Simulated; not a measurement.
# Pd8Mn4, RPBE: a self-consistent calculation at fixed positions

Program: an electronic-structure code (development build), plane waves with its own PAW datasets. The cell is a known structure type with other elements put in, at an estimated volume. It was generated, and needn't be a real material.

## Input

Lengths are in Å, energies in eV and positions fractional. Keys for the starting density, mixing and convergence are left out.

```yaml
crystal:
  lattice:
    - [5.02019, 0.0, 0.0]
    - [-2.510095, 4.347612, 0.0]
    - [0.0, 0.0, 8.183166]
  atoms:
    - { symbol: Pd, position: [0.0, 0.0, 0.0] }
    - { symbol: Pd, position: [0.0, 0.0, 0.5] }
    - { symbol: Mn, position: [0.3333, 0.6667, 0.063] }
    - { symbol: Mn, position: [0.6666, 0.3333, 0.563] }
    - { symbol: Mn, position: [0.3333, 0.6667, 0.437] }
    - { symbol: Mn, position: [0.6667, 0.3334, 0.937] }
    - { symbol: Pd, position: [0.833, 0.666, 0.25] }
    - { symbol: Pd, position: [0.167, 0.833, 0.75] }
    - { symbol: Pd, position: [0.334, 0.167, 0.25] }
    - { symbol: Pd, position: [0.167, 0.334, 0.75] }
    - { symbol: Pd, position: [0.833, 0.167, 0.25] }
    - { symbol: Pd, position: [0.666, 0.833, 0.75] }
kpoints:
  mp_grid: { grid: [4, 4, 3], shift: [0.0, 0.0, 0.5] }
magnetization:
  spin_polarized: false
scf:
  occupations: { method: cold, width: 0.0148 }
  lower_state_search: "off"
hamiltonian:
  pseudopotentials: { kind: paw }
  xc: rpbe
basis:
  ecutwfc: 420
```

## Result

- Free energy: -71448.8221 eV per cell, -5954.0685 eV per atom (its zero depends on the PAW datasets)
- Energy extrapolated to zero smearing: -71448.8227 eV per cell
- Valence electrons: 204
- k-points at the start of the run: 17
- Spin: not polarised

Electrons near each atom are the smooth valence density's integral over a sphere (radii in Å: Pd 1.40, Mn 1.40). The spheres may overlap, only waves up to 11 Å⁻¹ are summed, and the values aren't ionic charges.

| Atom | Electrons |
|---|---|
| Pd 1 | 17.65 |
| Pd 2 | 17.65 |
| Mn 3 | 14.07 |
| Mn 4 | 14.07 |
| Mn 5 | 14.07 |
| Mn 6 | 14.07 |
| Pd 7 | 17.65 |
| Pd 8 | 17.65 |
| Pd 9 | 17.65 |
| Pd 10 | 17.65 |
| Pd 11 | 17.65 |
| Pd 12 | 17.65 |

Long-wave Fourier components of the smooth valence density, as its integral over the cell times exp(-iG·r), in electrons:

| h k l | d, Å | Re | Im |
|---|---|---|---|
| 1 -1 0 | 4.348 | 18.4 | -0.01 |
| 1 0 0 | 4.348 | 18.4 | 0.00 |
| 0 1 0 | 4.348 | 18.4 | 0.00 |
| 0 0 2 | 4.092 | -22.3 | 0.00 |
| 1 -1 1 | 3.839 | -8.00 | 0.00 |
| 1 -1 -1 | 3.839 | 8.00 | 0.00 |
| 1 0 1 | 3.839 | 8.00 | 0.00 |
| 1 0 -1 | 3.839 | -8.00 | 0.01 |
| 0 1 1 | 3.839 | -8.00 | 0.00 |
| 0 1 -1 | 3.839 | 8.00 | 0.01 |
| 1 -1 2 | 2.980 | -2.74 | 0.00 |
| 1 -1 -2 | 2.980 | -2.74 | 0.00 |
| 1 0 2 | 2.980 | -2.74 | 0.00 |
| 1 0 -2 | 2.980 | -2.73 | -0.01 |

This state isn't known to be the ground state.
